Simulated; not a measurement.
# Zr2F2Mn2Sb2, r2SCAN: a self-consistent calculation at fixed positions

Program: an electronic-structure code (development build), plane waves with its own PAW datasets. The cell is a known structure type with other elements put in, at an estimated volume. It was generated, and needn't be a real material.

## Input

Lengths are in Å, energies in eV and positions fractional. Keys for the starting density, mixing and convergence are left out.

```yaml
crystal:
  lattice:
    - [4.06747885, 0.0, 0.0]
    - [0.0, 4.06747885, 0.0]
    - [0.0, 0.0, 8.96177955]
  atoms:
    - { symbol: Zr, position: [0.75, 0.75, 0.35079] }
    - { symbol: Zr, position: [0.25, 0.25, 0.64921] }
    - { symbol: F, position: [0.25, 0.75, 0.5] }
    - { symbol: F, position: [0.75, 0.25, 0.5] }
    - { symbol: Mn, position: [0.25, 0.75, 0.0] }
    - { symbol: Mn, position: [0.75, 0.25, 0.0] }
    - { symbol: Sb, position: [0.25, 0.25, 0.16604] }
    - { symbol: Sb, position: [0.75, 0.75, 0.83396] }
kpoints:
  mp_grid: { grid: [5, 5, 2], shift: [0.0, 0.0, 0.0] }
magnetization:
  spin_polarized: false
scf:
  occupations: { method: methfessel_paxton, width: 0.0101 }
  lower_state_search: "off"
hamiltonian:
  pseudopotentials: { kind: paw }
  xc: r2scan
basis:
  ecutwfc: 500
```

## Result

- Free energy: -30815.2086 eV per cell, -3851.9011 eV per atom (its zero depends on the PAW datasets)
- Energy extrapolated to zero smearing: -30815.2084 eV per cell
- Valence electrons: 98
- k-points at the start of the run: 12
- Spin: not polarised

Electrons near each atom are the smooth valence density's integral over a sphere (radii in Å: Zr 1.40, F 0.96, Mn 1.40, Sb 1.40). The spheres may overlap, only waves up to 11 Å⁻¹ are summed, and the values aren't ionic charges.

| Atom | Electrons |
|---|---|
| Zr 1 | 9.69 |
| Zr 2 | 9.69 |
| F 3 | 6.74 |
| F 4 | 6.74 |
| Mn 5 | 14.69 |
| Mn 6 | 14.69 |
| Sb 7 | 13.40 |
| Sb 8 | 13.40 |

Long-wave Fourier components of the smooth valence density, as its integral over the cell times exp(-iG·r), in electrons:

| h k l | d, Å | Re | Im |
|---|---|---|---|
| 0 0 1 | 8.962 | 16.4 | 0.00 |
| 0 0 2 | 4.481 | 21.1 | 0.00 |
| 0 1 1 | 3.704 | -6.38 | 0.00 |
| 0 1 -1 | 3.704 | 6.38 | 0.00 |
| 1 0 1 | 3.704 | -6.38 | 0.00 |
| 1 0 -1 | 3.704 | 6.38 | 0.00 |
| 0 1 2 | 3.012 | -26.5 | 0.00 |
| 0 1 -2 | 3.012 | 26.5 | 0.00 |
| 1 0 2 | 3.012 | -26.5 | 0.00 |
| 1 0 -2 | 3.012 | 26.5 | 0.00 |
| 0 0 3 | 2.987 | 3.52 | 0.00 |
| 1 1 0 | 2.876 | 2.71 | 0.00 |
| 1 -1 0 | 2.876 | -2.71 | 0.00 |
| 1 1 1 | 2.739 | 7.14 | 0.00 |

This state isn't known to be the ground state.
